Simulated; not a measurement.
# Ni2Si2La, a composed functional: a self-consistent calculation at fixed positions

Program: an electronic-structure code (development build), plane waves with its own PAW datasets. The cell is a known structure type with other elements put in, then strained and with its atoms displaced. It was generated, and needn't be a real material.

## Input

Lengths are in Å, energies in eV and positions fractional. Keys for the starting density, mixing and convergence are left out.

```yaml
crystal:
  lattice:
    - [-0.082301, 4.086217, -0.035455]
    - [4.076271, -0.082301, -0.033517]
    - [2.037134, 2.044428, -4.992259]
  atoms:
    - { symbol: Ni, position: [0.747005, 0.241878, 0.509419] }
    - { symbol: Ni, position: [0.257754, 0.749643, 0.496354] }
    - { symbol: Si, position: [0.372329, 0.363213, 0.257299] }
    - { symbol: Si, position: [0.646531, 0.640262, 0.738617] }
    - { symbol: La, position: [0.996164, 0.983492, 0.015844] }
kpoints:
  mp_grid: { grid: [5, 5, 4], shift: [0.0, 0.5, 0.5] }
magnetization:
  spin_polarized: false
scf:
  occupations: { method: gaussian, width: 0.0342 }
  lower_state_search: "off"
hamiltonian:
  pseudopotentials: { kind: paw }
  xc: { exchange: { pbe: 0.4, slater: 0.6 }, correlation: pbe }
basis:
  ecutwfc: 420
```

## Result

- Free energy: -18896.4332 eV per cell, -3779.2866 eV per atom (its zero depends on the PAW datasets)
- Energy extrapolated to zero smearing: -18896.4320 eV per cell
- Valence electrons: 55
- k-points at the start of the run: 50
- Spin: not polarised

Electrons near each atom are the smooth valence density's integral over a sphere (radii in Å: Ni 1.38, Si 1.40, La 1.40). The spheres may overlap, only waves up to 11 Å⁻¹ are summed, and the values aren't ionic charges.

| Atom | Electrons |
|---|---|
| Ni 1 | 17.85 |
| Ni 2 | 17.86 |
| Si 3 | 3.57 |
| Si 4 | 3.59 |
| La 5 | 8.28 |

Long-wave Fourier components of the smooth valence density, as its integral over the cell times exp(-iG·r), in electrons:

| h k l | d, Å | Re | Im |
|---|---|---|---|
| 0 0 1 | 4.957 | -25.2 | -0.15 |
| 1 0 1 | 3.799 | 2.81 | -0.29 |
| 0 1 1 | 3.790 | 3.52 | 0.03 |
| 1 0 0 | 3.752 | 2.26 | 0.29 |
| 0 1 0 | 3.746 | 3.99 | 0.62 |
| 1 -1 0 | 2.944 | -21.1 | 0.72 |
| 1 1 1 | 2.827 | -21.2 | 0.16 |
| 1 0 2 | 2.591 | 5.07 | -0.61 |
| 0 1 2 | 2.588 | 2.41 | -0.25 |
| 1 0 -1 | 2.547 | 5.61 | 0.28 |
| 0 1 -1 | 2.545 | 2.07 | 0.47 |
| 1 -1 1 | 2.532 | 27.4 | -1.97 |
| 1 -1 -1 | 2.531 | 27.4 | -0.52 |
| 1 1 2 | 2.482 | 27.1 | -0.79 |

This state isn't known to be the ground state.
